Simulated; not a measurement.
# Be2Li2P2, r2SCAN: a self-consistent calculation at fixed positions

Program: an electronic-structure code (development build), plane waves with its own PAW datasets. The cell is strained, with displaced atoms. It was generated, and needn't be a real material.

## Input

Lengths are in Å, energies in eV and positions fractional. Keys for the starting density, mixing and convergence are left out.

```yaml
crystal:
  lattice:
    - [3.610694, -0.057279, -0.005099]
    - [-0.057279, 3.633454, 0.04378]
    - [-0.008503, 0.073012, 5.988241]
  atoms:
    - { symbol: Be, position: [0.010263, 0.990738, 0.006185] }
    - { symbol: Be, position: [0.484936, 0.499813, 0.997781] }
    - { symbol: Li, position: [0.490279, 0.993788, 0.664998] }
    - { symbol: Li, position: [0.010219, 0.5002, 0.346156] }
    - { symbol: P, position: [0.485413, 0.987147, 0.213048] }
    - { symbol: P, position: [0.989502, 0.498336, 0.776772] }
kpoints:
  mp_grid: { grid: [5, 5, 3], shift: [0.0, 0.5, 0.0] }
magnetization:
  spin_polarized: false
scf:
  occupations: { method: fermi_dirac }
  lower_state_search: "off"
hamiltonian:
  pseudopotentials: { kind: paw }
  xc: r2scan
basis:
  ecutwfc: 500
```

## Result

- Free energy: -2119.1708 eV per cell, -353.1951 eV per atom (its zero depends on the PAW datasets)
- Energy extrapolated to zero smearing: -2119.1708 eV per cell
- Valence electrons: 20
- k-points at the start of the run: 38
- Spin: not polarised

Electrons near each atom are the smooth valence density's integral over a sphere (radii in Å: Be 1.31, Li 1.40, P 1.39). The spheres may overlap, only waves up to 11 Å⁻¹ are summed, and the values aren't ionic charges.

| Atom | Electrons |
|---|---|
| Be 1 | 2.23 |
| Be 2 | 2.22 |
| Li 3 | 2.77 |
| Li 4 | 2.76 |
| P 5 | 4.83 |
| P 6 | 4.77 |

Long-wave Fourier components of the smooth valence density, as the integral over the cell of the density times exp(-iG·r), in electrons:

| h k l | d, Å | Re | Im |
|---|---|---|---|
| 0 0 1 | 5.987 | 1.77 | 0.13 |
| 0 1 0 | 3.631 | 0.00 | 0.34 |
| 1 0 0 | 3.609 | 0.00 | -0.48 |
| 0 1 1 | 3.139 | 0.37 | -0.86 |
| 1 0 -1 | 3.094 | 0.08 | -0.72 |
| 1 0 1 | 3.088 | -0.56 | 0.71 |
| 0 1 -1 | 3.072 | 0.12 | 0.76 |
| 0 0 2 | 2.994 | -3.82 | -0.14 |
| 1 -1 0 | 2.601 | -5.25 | -0.03 |
| 1 1 0 | 2.520 | -4.94 | -0.32 |
| 1 -1 -1 | 2.402 | 1.76 | 0.01 |
| 1 -1 1 | 2.369 | 2.01 | -0.14 |
| 0 1 2 | 2.338 | -0.08 | -3.72 |
| 1 1 1 | 2.336 | 1.96 | -0.09 |

This state isn't known to be the ground state.
